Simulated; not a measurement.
# Cd4Pr4, a composed functional: a self-consistent calculation at fixed positions

Program: an electronic-structure code (development build), plane waves with its own PAW datasets. The cell is a crystal's, with a point defect. It was generated, and needn't be a real material.

## Input

Lengths are in Å, energies in eV and positions fractional. Keys for the starting density, mixing and convergence are left out.

```yaml
crystal:
  lattice:
    - [7.784168, 0.119387, 0.138704]
    - [0.119387, 7.64845, -0.043563]
    - [0.069352, -0.021782, 3.820461]
  atoms:
    - { symbol: Cd, position: [0.993963, 0.013094, 0.030888] }
    - { symbol: Pr, position: [0.015607, 0.498338, 0.998299] }
    - { symbol: Cd, position: [0.499741, 0.008411, 0.968399] }
    - { symbol: Cd, position: [0.50071, 0.494249, 0.998047] }
    - { symbol: Pr, position: [0.262341, 0.253347, 0.465093] }
    - { symbol: Pr, position: [0.225902, 0.770604, 0.521417] }
    - { symbol: Pr, position: [0.759423, 0.253442, 0.497337] }
    - { symbol: Cd, position: [0.77222, 0.744248, 0.539172] }
kpoints:
  mp_grid: { grid: [3, 3, 5], shift: [0.0, 0.0, 0.5] }
magnetization:
  spin_polarized: false
scf:
  occupations: { method: fermi_dirac }
  lower_state_search: standard
hamiltonian:
  pseudopotentials: { kind: paw }
  xc: { exchange: r2scan, correlation: pbe }
basis:
  ecutwfc: 500
```

## Result

- Free energy: -60857.1052 eV per cell, -7607.1382 eV per atom (its zero depends on the PAW datasets)
- Energy extrapolated to zero smearing: -60856.5344 eV per cell
- Valence electrons: 132
- k-points at the start of the run: 23
- Spin: not polarised

Electrons near each atom are the smooth valence density's integral over a sphere (radii in Å: Cd 1.40, Pr 1.40). The spheres may overlap, only waves up to 11 Å⁻¹ are summed, and the values aren't ionic charges.

| Atom | Electrons |
|---|---|
| Cd 1 | 18.80 |
| Pr 2 | 10.55 |
| Cd 3 | 18.74 |
| Cd 4 | 18.73 |
| Pr 5 | 10.46 |
| Pr 6 | 10.43 |
| Pr 7 | 10.42 |
| Cd 8 | 18.65 |

Long-wave Fourier components of the smooth valence density, as its integral over the cell times exp(-iG·r), in electrons:

| h k l | d, Å | Re | Im |
|---|---|---|---|
| 1 0 0 | 7.777 | -3.39 | 7.08 |
| 0 1 0 | 7.645 | 7.65 | 4.05 |
| 1 1 0 | 5.539 | 0.12 | 3.75 |
| 1 -1 0 | 5.369 | 15.6 | -4.38 |
| 2 0 0 | 3.889 | 17.1 | 3.67 |
| 0 2 0 | 3.823 | 16.2 | -1.46 |
| 0 0 1 | 3.818 | 16.3 | 3.35 |
| 2 1 0 | 3.511 | 8.04 | -7.70 |
| 1 0 1 | 3.478 | -15.0 | -13.0 |
| 1 2 0 | 3.474 | -8.37 | -9.98 |
| 0 1 -1 | 3.433 | 13.6 | -10.1 |
| 2 -1 0 | 3.423 | 8.27 | 12.0 |
| 0 1 1 | 3.400 | 1.46 | -10.4 |
| 1 -2 0 | 3.389 | -13.9 | -6.66 |

This state isn't known to be the ground state.
